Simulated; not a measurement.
# Lu4Si4Mn4, PBE +U: a self-consistent calculation at fixed positions

Program: an electronic-structure code (development build), plane waves with its own PAW datasets. The cell is strained, with displaced atoms. It was generated, and needn't be a real material.

## Input

Lengths are in Å, energies in eV and positions fractional. Keys for the starting density, mixing and convergence are left out.

```yaml
crystal:
  lattice:
    - [6.647119, -0.062399, 0.163658]
    - [-0.03625, 3.944983, 0.027315]
    - [0.188111, 0.054044, 7.688398]
  atoms:
    - { symbol: Lu, position: [0.035629, 0.293469, 0.666516] }
    - { symbol: Lu, position: [0.491041, 0.740626, 0.205177] }
    - { symbol: Lu, position: [0.515602, 0.258168, 0.844362] }
    - { symbol: Lu, position: [0.000265, 0.758566, 0.321155] }
    - { symbol: Si, position: [0.261089, 0.20476, 0.372772] }
    - { symbol: Si, position: [0.220061, 0.782054, 0.858263] }
    - { symbol: Si, position: [0.761023, 0.237267, 0.127156] }
    - { symbol: Si, position: [0.702337, 0.738983, 0.645516] }
    - { symbol: Mn, position: [0.10098, 0.242987, 0.054596], spin: 4.5 }
    - { symbol: Mn, position: [0.359421, 0.763946, 0.57666], spin: -4.5 }
    - { symbol: Mn, position: [0.610739, 0.213326, 0.44735], spin: 4.5 }
    - { symbol: Mn, position: [0.838116, 0.784298, 0.936258], spin: -4.5 }
kpoints:
  mp_grid: { grid: [3, 5, 3], shift: [0.5, 0.0, 0.5] }
magnetization:
  spin_polarized: true
scf:
  occupations: { method: fermi_dirac, width: 0.0626 }
hamiltonian:
  pseudopotentials: { kind: paw }
  xc: pbe
  hubbard:
    sites: [{ species: Mn, l: d, u_eff: 4.64 }]
    projectors: all-electron-ortho-atomic
basis:
  ecutwfc: 420
```

## Result

- Free energy: -77062.5928 eV per cell, -6421.8827 eV per atom (its zero depends on the PAW datasets)
- Energy extrapolated to zero smearing: -77062.5415 eV per cell
- Valence electrons: 176
- k-points at the start of the run: 23
- Spin: collinear
- Total spin moment of the cell: about 0.6 μB

Electrons near each atom are the smooth valence density's integral over a sphere (radii in Å: Lu 1.40, Si 1.40, Mn 1.40). The spheres may overlap, only waves up to 11 Å⁻¹ are summed, and the values aren't ionic charges. The spin moments are the program's own, from other spheres that don't overlap.

| Atom | Electrons | Spin moment, μB |
|---|---|---|
| Lu 1 | 23.11 | 0.06 |
| Lu 2 | 23.15 | -0.01 |
| Lu 3 | 23.15 | 0.06 |
| Lu 4 | 23.12 | -0.01 |
| Si 5 | 3.88 | -0.01 |
| Si 6 | 3.77 | 0.01 |
| Si 7 | 3.87 | -0.01 |
| Si 8 | 3.74 | 0.01 |
| Mn 9 | 14.45 | 3.83 |
| Mn 10 | 14.68 | -3.64 |
| Mn 11 | 14.44 | 3.92 |
| Mn 12 | 14.49 | -3.84 |

Long-wave Fourier components of the smooth valence density, as the integral over the cell of the density times exp(-iG·r), in electrons:

| h k l | d, Å | Re | Im |
|---|---|---|---|
| 0 0 1 | 7.681 | -1.77 | -0.73 |
| 1 0 0 | 6.640 | -1.77 | -2.52 |
| 1 0 1 | 5.150 | -2.24 | 7.75 |
| 1 0 -1 | 4.905 | -5.57 | 7.73 |
| 0 1 0 | 3.944 | 1.47 | 0.76 |
| 0 0 2 | 3.840 | -13.6 | 4.55 |
| 0 1 1 | 3.530 | 44.9 | -9.37 |
| 0 1 -1 | 3.488 | -43.4 | 0.54 |
| 1 -1 0 | 3.420 | -1.38 | 4.05 |
| 1 0 2 | 3.398 | -19.7 | -4.38 |
| 1 1 0 | 3.363 | -3.96 | 1.79 |
| 2 0 0 | 3.320 | 63.1 | -11.2 |
| 1 0 -2 | 3.256 | 24.1 | 12.9 |
| 1 -1 1 | 3.139 | 27.4 | -2.75 |

This state isn't known to be the ground state.
